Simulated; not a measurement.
# Ge4Bi4Zn2, PBE: a self-consistent calculation at fixed positions

Program: an electronic-structure code (development build), plane waves with its own PAW datasets. The cell is a known structure type with other elements put in, then strained and with its atoms displaced. It was generated, and needn't be a real material.

## Input

Lengths are in Å, energies in eV and positions fractional. Keys for the starting density, mixing and convergence are left out.

```yaml
crystal:
  lattice:
    - [-0.070424, 0.023967, 6.18645]
    - [6.3389, -3.046215, 3.009764]
    - [6.541046, 3.305406, -3.152073]
  atoms:
    - { symbol: Ge, position: [0.277348, 0.040358, 0.69123] }
    - { symbol: Ge, position: [0.726178, 0.930451, 0.356619] }
    - { symbol: Ge, position: [0.197427, 0.66548, 0.071181] }
    - { symbol: Ge, position: [0.843437, 0.31191, 0.980518] }
    - { symbol: Bi, position: [0.280079, 0.830548, 0.414479] }
    - { symbol: Bi, position: [0.734957, 0.188136, 0.597929] }
    - { symbol: Bi, position: [0.199579, 0.371298, 0.813679] }
    - { symbol: Bi, position: [0.78534, 0.558803, 0.191534] }
    - { symbol: Zn, position: [0.338942, 0.452617, 0.493786] }
    - { symbol: Zn, position: [0.744829, 0.508959, 0.478773] }
kpoints:
  mp_grid: { grid: [4, 3, 3], shift: [0.5, 0.5, 0.0] }
magnetization:
  spin_polarized: false
scf:
  occupations: { method: fermi_dirac }
  lower_state_search: "off"
hamiltonian:
  pseudopotentials: { kind: paw }
  xc: pbe
basis:
  ecutwfc: 420
```

## Result

- Free energy: -73395.0640 eV per cell, -7339.5064 eV per atom (its zero depends on the PAW datasets)
- Energy extrapolated to zero smearing: -73394.9955 eV per cell
- Valence electrons: 140
- k-points at the start of the run: 18
- Spin: not polarised

Electrons near each atom are the smooth valence density's integral over a sphere (radii in Å: Ge 1.40, Bi 1.40, Zn 1.40). The spheres may overlap, only waves up to 11 Å⁻¹ are summed, and the values aren't ionic charges.

| Atom | Electrons |
|---|---|
| Ge 1 | 12.65 |
| Ge 2 | 12.51 |
| Ge 3 | 12.57 |
| Ge 4 | 12.59 |
| Bi 5 | 12.92 |
| Bi 6 | 13.41 |
| Bi 7 | 12.91 |
| Bi 8 | 12.98 |
| Zn 9 | 12.12 |
| Zn 10 | 12.10 |

Long-wave Fourier components of the smooth valence density, as its integral over the cell times exp(-iG·r), in electrons:

| h k l | d, Å | Re | Im |
|---|---|---|---|
| 0 1 1 | 6.435 | 20.8 | 5.85 |
| 0 0 1 | 5.805 | -21.4 | -3.18 |
| 1 0 -1 | 5.625 | -0.66 | -5.22 |
| 0 1 0 | 5.619 | -17.9 | -6.23 |
| 1 1 0 | 5.526 | 7.81 | -9.12 |
| 1 0 0 | 4.457 | 3.49 | 0.68 |
| 1 1 -1 | 4.419 | -6.57 | 1.01 |
| 1 0 -2 | 3.721 | -1.36 | 9.01 |
| 1 1 1 | 3.685 | -0.43 | -6.50 |
| 1 -1 -1 | 3.643 | -10.3 | 1.30 |
| 0 1 2 | 3.628 | -25.1 | 2.53 |
| 1 2 0 | 3.570 | -2.98 | 2.99 |
| 1 -1 -2 | 3.563 | -0.57 | -4.91 |
| 0 2 1 | 3.493 | -24.3 | -13.2 |

This state isn't known to be the ground state.
